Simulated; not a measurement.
# Cr2O2Br2, PBE +U: a self-consistent calculation at fixed positions

Program: an electronic-structure code (development build), plane waves with its own PAW datasets. The cell is strained, with displaced atoms. It was generated, and needn't be a real material.

## Input

Lengths are in Å, energies in eV and positions fractional. Keys for the starting density, mixing and convergence are left out.

```yaml
crystal:
  lattice:
    - [3.737384, -0.060563, 0.017486]
    - [-0.05067, 3.213103, -0.033698]
    - [0.037841, -0.087163, 8.443263]
  atoms:
    - { symbol: Cr, position: [0.232429, 0.234962, 0.105718] }
    - { symbol: Cr, position: [0.746973, 0.738523, 0.895973] }
    - { symbol: O, position: [0.241861, 0.76601, 0.967237] }
    - { symbol: O, position: [0.744549, 0.250352, 0.045748] }
    - { symbol: Br, position: [0.257444, 0.761736, 0.312552] }
    - { symbol: Br, position: [0.742149, 0.246592, 0.683414] }
kpoints:
  mp_grid: { grid: [5, 6, 2], shift: [0.5, 0.5, 0.0] }
magnetization:
  spin_polarized: true
scf:
  occupations: { method: cold, width: 0.015 }
hamiltonian:
  pseudopotentials: { kind: paw }
  xc: pbe
  hubbard:
    projectors: all-electron-ortho-atomic
    sites:
      - { species: Cr, l: d, u_eff: 3.81 }
      - { species: O, l: p, u_eff: 4.69 }
basis:
  ecutwfc: 420
```

## Result

- Free energy: -13451.5740 eV per cell, -2241.9290 eV per atom (its zero depends on the PAW datasets)
- Energy extrapolated to zero smearing: -13451.5740 eV per cell
- Valence electrons: 54
- k-points at the start of the run: 30
- Spin: collinear
- Total spin moment of the cell: about 6.0 μB

Electrons near each atom are the smooth valence density's integral over a sphere (radii in Å: Cr 1.40, O 0.95, Br 1.40). The spheres may overlap, only waves up to 11 Å⁻¹ are summed, and the values aren't ionic charges. The spin moments are the program's own, from other spheres that don't overlap.

| Atom | Electrons | Spin moment, μB |
|---|---|---|
| Cr 1 | 14.10 | 2.39 |
| Cr 2 | 13.78 | 2.48 |
| O 3 | 5.89 | -0.03 |
| O 4 | 5.87 | -0.04 |
| Br 5 | 6.25 | -0.04 |
| Br 6 | 6.21 | -0.05 |

Long-wave Fourier components of the smooth valence density, as its integral over the cell times exp(-iG·r), in electrons:

| h k l | d, Å | Re | Im |
|---|---|---|---|
| 0 0 1 | 8.442 | 27.0 | -0.65 |
| 0 0 2 | 4.221 | 8.47 | -0.98 |
| 1 0 0 | 3.736 | 0.67 | 0.05 |
| 1 0 1 | 3.427 | -15.3 | -0.76 |
| 1 0 -1 | 3.405 | 17.1 | 0.64 |
| 0 1 0 | 3.211 | 0.99 | -0.01 |
| 0 1 -1 | 3.022 | 8.67 | 1.20 |
| 0 1 1 | 2.981 | -7.70 | -0.79 |
| 0 0 3 | 2.814 | 4.06 | -0.50 |
| 1 0 2 | 2.810 | -9.04 | -0.98 |
| 1 0 -2 | 2.785 | 9.93 | 0.86 |
| 0 1 -2 | 2.582 | 23.2 | 1.49 |
| 0 1 2 | 2.531 | -22.2 | -0.67 |
| 1 -1 0 | 2.474 | 4.64 | -1.17 |

This state isn't known to be the ground state.
